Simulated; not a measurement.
# Cl6SBrSbTe3, RPBE: a self-consistent calculation at fixed positions

Program: an electronic-structure code (development build), plane waves with its own PAW datasets. The cell is a crystal's, with a point defect. It was generated, and needn't be a real material.

## Input

Lengths are in Å, energies in eV and positions fractional. Keys for the starting density, mixing and convergence are left out.

```yaml
crystal:
  lattice:
    - [6.991714, 0.075934, -0.046713]
    - [1.167323, 6.829715, -0.191476]
    - [0.878446, -0.065349, 7.399206]
  atoms:
    - { symbol: Cl, position: [0.701675, 0.681513, 0.443692] }
    - { symbol: Cl, position: [0.275775, 0.276855, 0.554578] }
    - { symbol: Cl, position: [0.850222, 0.221405, 0.495661] }
    - { symbol: Cl, position: [0.151663, 0.769221, 0.495031] }
    - { symbol: S, position: [0.504048, 0.243416, 0.905653] }
    - { symbol: Br, position: [0.522774, 0.750722, 0.096783] }
    - { symbol: Sb, position: [0.990403, 0.484005, 0.503376] }
    - { symbol: Te, position: [0.686024, 0.225239, 0.160023] }
    - { symbol: Te, position: [0.330207, 0.759396, 0.835254] }
    - { symbol: Te, position: [0.991171, 0.005448, 0.993135] }
    - { symbol: Cl, position: [0.098784, 0.473366, 0.205131] }
    - { symbol: Cl, position: [0.908042, 0.53825, 0.799934] }
kpoints:
  mp_grid: { grid: [3, 3, 3], shift: [0.0, 0.5, 0.0] }
magnetization:
  spin_polarized: false
scf:
  occupations: { method: fermi_dirac }
  lower_state_search: "off"
hamiltonian:
  pseudopotentials: { kind: paw }
  xc: rpbe
basis:
  ecutwfc: 420
```

## Result

- Free energy: -37655.3958 eV per cell, -3137.9497 eV per atom (its zero depends on the PAW datasets)
- Energy extrapolated to zero smearing: -37655.3237 eV per cell
- Valence electrons: 118
- k-points at the start of the run: 14
- Spin: not polarised

Electrons near each atom are the smooth valence density's integral over a sphere (radii in Å: Cl 1.28, S 1.32, Br 1.40, Sb 1.40, Te 1.40). The spheres may overlap, only waves up to 11 Å⁻¹ are summed, and the values aren't ionic charges.

| Atom | Electrons |
|---|---|
| Cl 1 | 6.28 |
| Cl 2 | 6.28 |
| Cl 3 | 6.36 |
| Cl 4 | 6.24 |
| S 5 | 5.09 |
| Br 6 | 6.08 |
| Sb 7 | 13.62 |
| Te 8 | 14.03 |
| Te 9 | 13.92 |
| Te 10 | 14.10 |
| Cl 11 | 6.31 |
| Cl 12 | 6.33 |

Long-wave Fourier components of the smooth valence density, as its integral over the cell times exp(-iG·r), in electrons:

| h k l | d, Å | Re | Im |
|---|---|---|---|
| 0 0 1 | 7.400 | 4.73 | 0.14 |
| 1 0 0 | 6.833 | 18.4 | 2.64 |
| 0 1 0 | 6.814 | -9.36 | -0.86 |
| 1 0 1 | 5.338 | 3.27 | 1.91 |
| 1 1 0 | 5.335 | 12.5 | -3.37 |
| 0 1 -1 | 5.108 | 39.3 | 1.46 |
| 0 1 1 | 4.923 | 9.73 | 1.40 |
| 1 0 -1 | 4.753 | -30.5 | 1.31 |
| 1 1 1 | 4.460 | 37.5 | 3.40 |
| 1 -1 0 | 4.438 | -25.3 | 3.82 |
| 1 1 -1 | 4.207 | 20.8 | 3.25 |
| 1 -1 1 | 3.984 | 11.0 | 2.74 |
| 0 0 2 | 3.700 | 22.0 | 0.61 |
| 1 -1 -1 | 3.649 | 3.04 | 1.42 |

This state isn't known to be the ground state.
